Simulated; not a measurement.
# TiO, PBE: a self-consistent calculation at fixed positions

Program: an electronic-structure code (development build), plane waves with its own PAW datasets. The cell is a known structure type with other elements put in, at an estimated volume. It was generated, and needn't be a real material.

## Input

Lengths are in Å, energies in eV and positions fractional. Keys for the starting density, mixing and convergence are left out.

```yaml
crystal:
  lattice:
    - [0.0, 2.35397491, 2.35397491]
    - [2.35397491, 0.0, 2.35397491]
    - [2.35397491, 2.35397491, 0.0]
  atoms:
    - { symbol: Ti, position: [0.0, 0.0, 0.0], spin: 1.0 }
    - { symbol: O, position: [0.25, 0.25, 0.25] }
kpoints:
  mp_grid: { grid: [7, 7, 7], shift: [0.0, 0.0, 0.0] }
magnetization:
  spin_polarized: true
scf:
  occupations: { method: fermi_dirac, width: 0.078 }
hamiltonian:
  pseudopotentials: { kind: paw }
  xc: pbe
basis:
  ecutwfc: 420
```

## Result

- Free energy: -3068.9667 eV per cell, -1534.4834 eV per atom (its zero depends on the PAW datasets)
- Energy extrapolated to zero smearing: -3068.9413 eV per cell
- Valence electrons: 18
- k-points at the start of the run: 20
- Spin: collinear, with every site's spin moment under 0.01 μB

Electrons near each atom are the smooth valence density's integral over a sphere (radii in Å: Ti 1.40, O 0.95). The spheres may overlap, only waves up to 11 Å⁻¹ are summed, and the values aren't ionic charges.

| Atom | Electrons |
|---|---|
| Ti 1 | 11.24 |
| O 2 | 5.74 |

Long-wave Fourier components of the smooth valence density, as its integral over the cell times exp(-iG·r), in electrons:

| h k l | d, Å | Re | Im |
|---|---|---|---|
| 0 0 1 | 2.718 | 6.73 | -4.11 |
| 0 1 0 | 2.718 | 6.73 | -4.11 |
| 1 0 0 | 2.718 | 6.73 | -4.11 |
| 1 1 1 | 2.718 | 6.73 | 4.11 |
| 0 1 1 | 2.354 | 2.14 | 0.00 |
| 1 0 1 | 2.354 | 2.14 | 0.00 |
| 1 1 0 | 2.354 | 2.14 | 0.00 |
| 1 2 1 | 1.665 | 5.94 | 0.00 |
| 2 1 1 | 1.665 | 5.94 | 0.00 |
| 0 1 -1 | 1.665 | 5.94 | 0.00 |
| 1 0 -1 | 1.665 | 5.94 | 0.00 |
| 1 1 2 | 1.665 | 5.94 | 0.00 |
| 1 -1 0 | 1.665 | 5.94 | 0.00 |
| 0 1 2 | 1.419 | 2.64 | 1.55 |

This state isn't known to be the ground state.
